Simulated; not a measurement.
# SePd, r2SCAN: a self-consistent calculation at fixed positions

Program: an electronic-structure code (development build), plane waves with its own PAW datasets. The cell is a known structure type with other elements put in, at an estimated volume. It was generated, and needn't be a real material.

## Input

Lengths are in Å, energies in eV and positions fractional. Keys for the starting density, mixing and convergence are left out.

```yaml
crystal:
  lattice:
    - [0.0, 2.71761019, 2.71761019]
    - [2.71761019, 0.0, 2.71761019]
    - [2.71761019, 2.71761019, 0.0]
  atoms:
    - { symbol: Se, position: [0.5, 0.5, 0.5] }
    - { symbol: Pd, position: [0.0, 0.0, 0.0] }
kpoints:
  mp_grid: { grid: [6, 6, 6], shift: [0.0, 0.0, 0.0] }
magnetization:
  spin_polarized: false
scf:
  occupations: { method: fermi_dirac, width: 0.0277 }
  lower_state_search: "off"
hamiltonian:
  pseudopotentials: { kind: paw }
  xc: r2scan
basis:
  ecutwfc: 500
```

## Result

- Free energy: -12464.2573 eV per cell, -6232.1287 eV per atom (its zero depends on the PAW datasets)
- Energy extrapolated to zero smearing: -12464.2537 eV per cell
- Valence electrons: 34
- k-points at the start of the run: 16
- Spin: not polarised

Electrons near each atom are the smooth valence density's integral over a sphere (radii in Å: Se 1.40, Pd 1.40). The spheres may overlap, only waves up to 11 Å⁻¹ are summed, and the values aren't ionic charges.

| Atom | Electrons |
|---|---|
| Se 1 | 14.92 |
| Pd 2 | 17.15 |

Long-wave Fourier components of the smooth valence density, as the integral over the cell of the density times exp(-iG·r), in electrons:

| h k l | d, Å | Re | Im |
|---|---|---|---|
| 0 0 1 | 3.138 | 0.90 | 0.00 |
| 0 1 0 | 3.138 | 0.90 | 0.00 |
| 1 0 0 | 3.138 | 0.90 | 0.00 |
| 1 1 1 | 3.138 | 0.90 | 0.00 |
| 0 1 1 | 2.718 | 20.8 | 0.00 |
| 1 0 1 | 2.718 | 20.8 | 0.00 |
| 1 1 0 | 2.718 | 20.8 | 0.00 |
| 0 1 -1 | 1.922 | 14.5 | 0.00 |
| 1 0 -1 | 1.922 | 14.5 | 0.00 |
| 1 1 2 | 1.922 | 14.5 | 0.00 |
| 1 2 1 | 1.922 | 14.5 | 0.00 |
| 1 -1 0 | 1.922 | 14.5 | 0.00 |
| 2 1 1 | 1.922 | 14.5 | 0.00 |
| 0 1 2 | 1.639 | -1.05 | 0.00 |

This state isn't known to be the ground state.
